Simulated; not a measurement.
# Gd2PtSi4Al6Br, a composed functional +U: a self-consistent calculation at fixed positions

Program: an electronic-structure code (development build), plane waves with its own PAW datasets. The cell is a crystal's, with a point defect. It was generated, and needn't be a real material.

## Input

Lengths are in Å, energies in eV and positions fractional. Keys for the starting density, mixing and convergence are left out.

```yaml
crystal:
  lattice:
    - [4.333825, -0.154753, 0.013764]
    - [-2.300932, 3.860165, -0.056641]
    - [-2.155317, 1.10341, 17.526268]
  atoms:
    - { symbol: Gd, position: [0.385173, 0.580616, 0.294531] }
    - { symbol: Gd, position: [0.563301, 0.478885, 0.685725] }
    - { symbol: Pt, position: [0.998497, 0.008787, 0.995753] }
    - { symbol: Si, position: [0.141588, 0.879073, 0.40245] }
    - { symbol: Si, position: [0.791046, 0.1441, 0.608995] }
    - { symbol: Si, position: [0.691352, 0.189213, 0.202581] }
    - { symbol: Si, position: [0.273673, 0.699777, 0.800935] }
    - { symbol: Al, position: [0.853033, 0.200461, 0.43655] }
    - { symbol: Al, position: [0.124935, 0.858757, 0.550282] }
    - { symbol: Al, position: [0.745148, 0.351814, 0.059832] }
    - { symbol: Al, position: [0.247511, 0.693588, 0.94786] }
    - { symbol: Al, position: [0.106312, 0.920191, 0.13806] }
    - { symbol: Al, position: [0.018618, 0.109138, 0.843679] }
    - { symbol: Br, position: [0.755906, 0.415302, 0.89589] }
kpoints:
  mp_grid: { grid: [5, 5, 1], shift: [0.0, 0.5, 0.0] }
magnetization:
  spin_polarized: false
scf:
  occupations: { method: gaussian, width: 0.0559 }
hamiltonian:
  pseudopotentials: { kind: paw }
  xc: { exchange: { rpw86: 0.17, rpbe: 0.83 }, correlation: lyp }
  hubbard:
    projectors: all-electron-ortho-atomic
    sites: [{ species: Gd, l: f, u_eff: 2.92 }]
basis:
  ecutwfc: 420
```

## Result

- Free energy: -39818.2094 eV per cell, -2844.1578 eV per atom (its zero depends on the PAW datasets)
- Energy extrapolated to zero smearing: -39818.1993 eV per cell
- Valence electrons: 95
- k-points at the start of the run: 13
- Spin: not polarised

Electrons near each atom are the smooth valence density's integral over a sphere (radii in Å: Gd 1.40, Pt 1.40, Si 1.40, Al 1.40, Br 1.40). The spheres may overlap, only waves up to 11 Å⁻¹ are summed, and the values aren't ionic charges.

| Atom | Electrons |
|---|---|
| Gd 1 | 15.93 |
| Gd 2 | 15.96 |
| Pt 3 | 17.21 |
| Si 4 | 3.38 |
| Si 5 | 3.36 |
| Si 6 | 3.45 |
| Si 7 | 3.47 |
| Al 8 | 1.98 |
| Al 9 | 1.98 |
| Al 10 | 2.13 |
| Al 11 | 2.96 |
| Al 12 | 2.17 |
| Al 13 | 2.30 |
| Br 14 | 6.65 |

Eigenvalues of the Hubbard occupation matrices (for one spin):

- Gd 1 4f: 0.00 0.00 0.00 0.95 0.96 0.98 0.98
- Gd 2 4f: 0.00 0.00 0.01 0.94 0.97 0.97 0.98

Long-wave Fourier components of the smooth valence density, as its integral over the cell times exp(-iG·r), in electrons:

| h k l | d, Å | Re | Im |
|---|---|---|---|
| 0 0 1 | 17.545 | 11.0 | 3.93 |
| 0 0 2 | 8.773 | -4.74 | 3.70 |
| 0 0 3 | 5.848 | 33.0 | 10.1 |
| 0 0 4 | 4.386 | 11.5 | 5.10 |
| 1 -1 -1 | 3.858 | -9.88 | -7.54 |
| 1 -1 0 | 3.842 | 19.8 | 2.59 |
| 0 1 0 | 3.772 | -9.30 | 1.42 |
| 0 1 1 | 3.723 | 21.8 | -6.59 |
| 1 -1 -2 | 3.698 | 9.96 | -1.33 |
| 1 -1 1 | 3.656 | 20.6 | 2.86 |
| 0 1 -1 | 3.654 | 8.74 | 0.79 |
| 1 0 0 | 3.632 | -3.91 | 0.14 |
| 1 0 -1 | 3.613 | 30.2 | 3.43 |
| 0 1 2 | 3.524 | 23.1 | -4.53 |

This state isn't known to be the ground state.
